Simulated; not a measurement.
# FeSnCu2S4, LDA: a self-consistent calculation at fixed positions

Program: an electronic-structure code (development build), plane waves with its own PAW datasets. The cell is a slab in vacuum. It was generated, and needn't be a real material.

## Input

Lengths are in Å, energies in eV and positions fractional. Keys for the starting density, mixing and convergence are left out.

```yaml
crystal:
  lattice:
    - [6.549872, 0.0, 0.0]
    - [2.429794, -5.172814, 0.0]
    - [0.0, 0.0, 21.49185749]
  atoms:
    - { symbol: Fe, position: [0.278558, 0.87473, 0.55157767] }
    - { symbol: Sn, position: [0.076866, 0.444437, 0.43207587] }
    - { symbol: Cu, position: [0.847562, 0.565697, 0.60450138] }
    - { symbol: Cu, position: [0.654268, 0.176029, 0.49045088] }
    - { symbol: S, position: [0.756073, 0.370151, 0.39549862] }
    - { symbol: S, position: [0.390885, 0.039812, 0.45589746] }
    - { symbol: S, position: [0.940682, 0.790743, 0.51704829] }
    - { symbol: S, position: [0.569522, 0.492441, 0.57210858] }
kpoints:
  mp_grid: { grid: [3, 4, 1], shift: [0.0, 0.5, 0.0] }
magnetization:
  spin_polarized: false
scf:
  occupations: { method: fermi_dirac, width: 0.0121 }
  lower_state_search: "off"
hamiltonian:
  pseudopotentials: { kind: paw }
  xc: lda
efield:
  axis: 3
  dipole_correction: true
basis:
  ecutwfc: 420
```

## Result

- Free energy: -26883.6638 eV per cell, -3360.4580 eV per atom (its zero depends on the PAW datasets)
- Energy extrapolated to zero smearing: -26883.6598 eV per cell
- Valence electrons: 92
- k-points at the start of the run: 6
- Spin: not polarised

Electrons near each atom are the smooth valence density's integral over a sphere (radii in Å: Fe 1.40, Sn 1.40, Cu 1.40, S 1.32). The spheres may overlap, only waves up to 11 Å⁻¹ are summed, and the values aren't ionic charges.

| Atom | Electrons |
|---|---|
| Fe 1 | 15.21 |
| Sn 2 | 12.23 |
| Cu 3 | 18.30 |
| Cu 4 | 18.53 |
| S 5 | 5.10 |
| S 6 | 5.21 |
| S 7 | 5.22 |
| S 8 | 5.31 |

Long-wave Fourier components of the smooth valence density, as the integral over the cell of the density times exp(-iG·r), in electrons:

| h k l | d, Å | Re | Im |
|---|---|---|---|
| 0 0 1 | 21.492 | -82.9 | 7.67 |
| 0 0 2 | 10.746 | 59.3 | -12.2 |
| 0 0 3 | 7.164 | -30.2 | 11.9 |
| 1 0 0 | 5.928 | 4.34 | 14.9 |
| 1 0 1 | 5.715 | -6.50 | -10.9 |
| 1 0 -1 | 5.715 | 2.47 | -12.9 |
| 0 0 4 | 5.373 | 5.21 | -6.78 |
| 1 0 2 | 5.191 | 2.42 | 3.77 |
| 1 0 -2 | 5.191 | -10.3 | 5.64 |
| 0 1 0 | 5.173 | -10.8 | -2.59 |
| 1 1 0 | 5.123 | -6.43 | -6.35 |
| 0 1 1 | 5.029 | -6.31 | -0.34 |
| 0 1 -1 | 5.029 | 18.5 | 7.14 |
| 1 1 1 | 4.984 | 12.0 | 1.74 |

This state isn't known to be the ground state. Spin polarisation was switched off, and a magnetic state may lie much lower.
